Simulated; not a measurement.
# Cu2F6LiMn, r2SCAN +U: a self-consistent calculation at fixed positions

Program: an electronic-structure code (development build), plane waves with its own PAW datasets. The cell is a known structure type with other elements put in, at an estimated volume. It was generated, and needn't be a real material.

## Input

Lengths are in Å, energies in eV and positions fractional. Keys for the starting density, mixing and convergence are left out.

```yaml
crystal:
  lattice:
    - [0.0, 3.82173459, 3.82173459]
    - [3.82173459, 0.0, 3.82173459]
    - [3.82173459, 3.82173459, 0.0]
  atoms:
    - { symbol: Cu, position: [0.25, 0.25, 0.25] }
    - { symbol: Cu, position: [0.75, 0.75, 0.75] }
    - { symbol: F, position: [0.765, 0.235, 0.235] }
    - { symbol: F, position: [0.235, 0.765, 0.235] }
    - { symbol: F, position: [0.235, 0.765, 0.765] }
    - { symbol: F, position: [0.765, 0.235, 0.765] }
    - { symbol: F, position: [0.235, 0.235, 0.765] }
    - { symbol: F, position: [0.765, 0.765, 0.235] }
    - { symbol: Li, position: [0.5, 0.5, 0.5] }
    - { symbol: Mn, position: [0.0, 0.0, 0.0] }
  symmetry: { detect: false, time_reversal: true }
kpoints:
  mp_grid: { grid: [4, 4, 4], shift: [0.0, 0.0, 0.0] }
magnetization:
  spin_polarized: true
scf:
  occupations: { method: fermi_dirac, width: 0.0185 }
  lower_state_search: "off"
hamiltonian:
  pseudopotentials: { kind: paw }
  xc: r2scan
  hubbard:
    projectors: all-electron-ortho-atomic
    sites:
      - { species: Cu, l: d, u: 4.65, j: 0.68 }
      - { species: Mn, l: d, u: 1.92, j: 0.53 }
basis:
  ecutwfc: 500
```

## Result

- Free energy: -22231.0569 eV per cell, -2223.1057 eV per atom (its zero depends on the PAW datasets)
- Energy extrapolated to zero smearing: -22231.0561 eV per cell
- Valence electrons: 98
- k-points at the start of the run: 36
- Spin: collinear
- Total spin moment of the cell: about 3.9 μB

Electrons near each atom are the smooth valence density's integral over a sphere (radii in Å: Cu 1.40, F 0.96, Li 1.40, Mn 1.40). The spheres may overlap, only waves up to 11 Å⁻¹ are summed, and the values aren't ionic charges. The spin moments are the program's own, from other spheres that don't overlap.

| Atom | Electrons | Spin moment, μB |
|---|---|---|
| Cu 1 | 17.78 | 0.01 |
| Cu 2 | 17.78 | 0.01 |
| F 3 | 6.79 | 0.01 |
| F 4 | 6.81 | 0.06 |
| F 5 | 6.79 | 0.01 |
| F 6 | 6.81 | 0.06 |
| F 7 | 6.81 | 0.06 |
| F 8 | 6.81 | 0.06 |
| Li 9 | 3.43 | 0.00 |
| Mn 10 | 16.90 | 3.12 |

Long-wave Fourier components of the smooth valence density, as its integral over the cell times exp(-iG·r), in electrons:

| h k l | d, Å | Re | Im |
|---|---|---|---|
| 0 0 1 | 4.413 | 13.4 | 0.00 |
| 0 1 0 | 4.413 | 13.4 | 0.00 |
| 1 0 0 | 4.413 | 13.4 | 0.00 |
| 1 1 1 | 4.413 | 13.4 | 0.00 |
| 0 1 1 | 3.822 | -5.79 | 0.00 |
| 1 0 1 | 3.822 | -5.94 | 0.00 |
| 1 1 0 | 3.822 | -5.94 | 0.00 |
| 0 1 -1 | 2.702 | 29.1 | 0.00 |
| 1 0 -1 | 2.702 | 29.3 | 0.00 |
| 1 1 2 | 2.702 | 29.2 | 0.00 |
| 1 2 1 | 2.702 | 29.3 | 0.00 |
| 1 -1 0 | 2.702 | 29.3 | 0.00 |
| 2 1 1 | 2.702 | 29.1 | 0.00 |
| 0 1 2 | 2.305 | 6.12 | 0.00 |

A later search on this cell and these settings reached a state 6.2 meV per atom lower, so the state above isn't the ground state.
